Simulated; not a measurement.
# Si2Ir2, LDA with spin-orbit coupling: a self-consistent calculation at fixed positions

Program: an electronic-structure code (development build), plane waves with its own PAW datasets. The cell is a crystal's, with a point defect. It was generated, and needn't be a real material.

## Input

Lengths are in Å, energies in eV and positions fractional. Keys for the starting density, mixing and convergence are left out.

```yaml
crystal:
  lattice:
    - [-0.022024, 4.164335, 0.030916]
    - [4.065679, -0.022024, 0.016002]
    - [2.002017, 2.032882, -5.051013]
  atoms:
    - { symbol: Si, position: [0.386174, 0.37044, 0.271304] }
    - { symbol: Si, position: [0.605107, 0.612461, 0.723847] }
    - { symbol: Ir, position: [0.72863, 0.240382, 0.51941], spin: 1, spin_axis: [0.34511, 0.35043, -0.87069] }
    - { symbol: Ir, position: [0.259285, 0.730639, 0.503607], spin: 1, spin_axis: [0.34511, 0.35043, -0.87069] }
kpoints:
  mp_grid: { grid: [5, 5, 4], shift: [0.0, 0.0, 0.0] }
magnetization:
  noncollinear: true
  spin_orbit: true
scf:
  occupations: { method: fermi_dirac }
hamiltonian:
  pseudopotentials: { kind: paw_fr }
  xc: lda
basis:
  ecutwfc: 420
```

## Result

- Free energy: -24605.4679 eV per cell, -6151.3670 eV per atom (its zero depends on the PAW datasets)
- Energy extrapolated to zero smearing: -24605.4551 eV per cell
- Valence electrons: 42
- k-points at the start of the run: 100
- Spin: spinor wavefunctions, with every site's spin moment under 0.01 μB

Electrons near each atom are the smooth valence density's integral over a sphere (radii in Å: Si 1.40, Ir 1.40). The spheres may overlap, only waves up to 11 Å⁻¹ are summed, and the values aren't ionic charges.

| Atom | Electrons |
|---|---|
| Si 1 | 3.83 |
| Si 2 | 4.21 |
| Ir 3 | 16.27 |
| Ir 4 | 16.27 |

Long-wave Fourier components of the smooth valence density, as the integral over the cell of the density times exp(-iG·r), in electrons:

| h k l | d, Å | Re | Im |
|---|---|---|---|
| 0 0 1 | 5.074 | -28.5 | 2.01 |
| 1 0 0 | 3.873 | -5.15 | -0.16 |
| 1 0 1 | 3.832 | -0.58 | -0.13 |
| 0 1 0 | 3.784 | -3.22 | -0.19 |
| 0 1 1 | 3.764 | 0.07 | -0.11 |
| 1 -1 0 | 2.925 | -17.2 | 0.98 |
| 1 1 1 | 2.893 | -17.3 | -0.89 |
| 1 0 -1 | 2.645 | 3.70 | 0.31 |
| 0 1 -1 | 2.611 | 0.84 | 0.01 |
| 1 0 2 | 2.606 | 1.29 | 0.07 |
| 0 1 2 | 2.590 | -1.01 | 0.21 |
| 1 -1 -1 | 2.539 | 16.0 | 0.30 |
| 0 0 2 | 2.537 | 15.1 | -2.40 |
| 1 1 0 | 2.531 | 16.3 | 2.09 |

This state isn't known to be the ground state.
